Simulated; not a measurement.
# Ag4EuAs2, PBE: a self-consistent calculation at fixed positions

Program: an electronic-structure code (development build), plane waves with its own PAW datasets. The cell is a known structure type with other elements put in, then strained and with its atoms displaced. It was generated, and needn't be a real material.

## Input

Lengths are in Å, energies in eV and positions fractional. Keys for the starting density, mixing and convergence are left out.

```yaml
crystal:
  lattice:
    - [4.490405, 0.075715, 0.019698]
    - [-2.179631, 3.86542, -0.035421]
    - [-2.187001, 1.208753, 8.207656]
  atoms:
    - { symbol: Ag, position: [0.385028, 0.530804, 0.282999] }
    - { symbol: Ag, position: [0.585222, 0.478707, 0.671293] }
    - { symbol: Ag, position: [0.152821, 0.891975, 0.453771] }
    - { symbol: Ag, position: [0.886012, 0.220038, 0.562697] }
    - { symbol: Eu, position: [0.013932, 0.061658, 0.985512] }
    - { symbol: As, position: [0.295373, 0.784431, 0.773302] }
    - { symbol: As, position: [0.768321, 0.242447, 0.26458] }
kpoints:
  mp_grid: { grid: [5, 5, 3], shift: [0.5, 0.5, 0.0] }
magnetization:
  spin_polarized: false
scf:
  occupations: { method: fermi_dirac }
  lower_state_search: "off"
hamiltonian:
  pseudopotentials: { kind: paw }
  xc: pbe
basis:
  ecutwfc: 420
```

## Result

- Free energy: -48835.6565 eV per cell, -6976.5224 eV per atom (its zero depends on the PAW datasets)
- Energy extrapolated to zero smearing: -48835.1849 eV per cell
- Valence electrons: 123
- k-points at the start of the run: 38
- Spin: not polarised

Electrons near each atom are the smooth valence density's integral over a sphere (radii in Å: Ag 1.40, Eu 1.40, As 1.40). The spheres may overlap, only waves up to 11 Å⁻¹ are summed, and the values aren't ionic charges.

| Atom | Electrons |
|---|---|
| Ag 1 | 18.20 |
| Ag 2 | 18.16 |
| Ag 3 | 18.17 |
| Ag 4 | 18.28 |
| Eu 5 | 14.67 |
| As 6 | 14.07 |
| As 7 | 14.19 |

Long-wave Fourier components of the smooth valence density, as its integral over the cell times exp(-iG·r), in electrons:

| h k l | d, Å | Re | Im |
|---|---|---|---|
| 0 0 1 | 8.225 | -29.7 | 1.29 |
| 0 0 2 | 4.113 | -10.1 | -1.13 |
| 1 0 0 | 3.900 | 5.51 | -5.26 |
| 0 1 0 | 3.861 | -1.00 | -8.98 |
| 1 -1 -1 | 3.781 | -0.29 | 7.76 |
| 1 0 -1 | 3.759 | 1.48 | -0.62 |
| 0 1 1 | 3.706 | -2.32 | 5.07 |
| 1 -1 0 | 3.677 | 0.04 | 6.52 |
| 1 0 1 | 3.328 | 0.05 | -4.31 |
| 0 1 -1 | 3.317 | 15.6 | 1.23 |
| 1 -1 -2 | 3.236 | 8.09 | -3.13 |
| 1 0 -2 | 3.081 | 17.3 | -3.82 |
| 1 -1 1 | 3.050 | 18.8 | 6.38 |
| 0 1 2 | 3.041 | 18.6 | 5.07 |

This state isn't known to be the ground state.
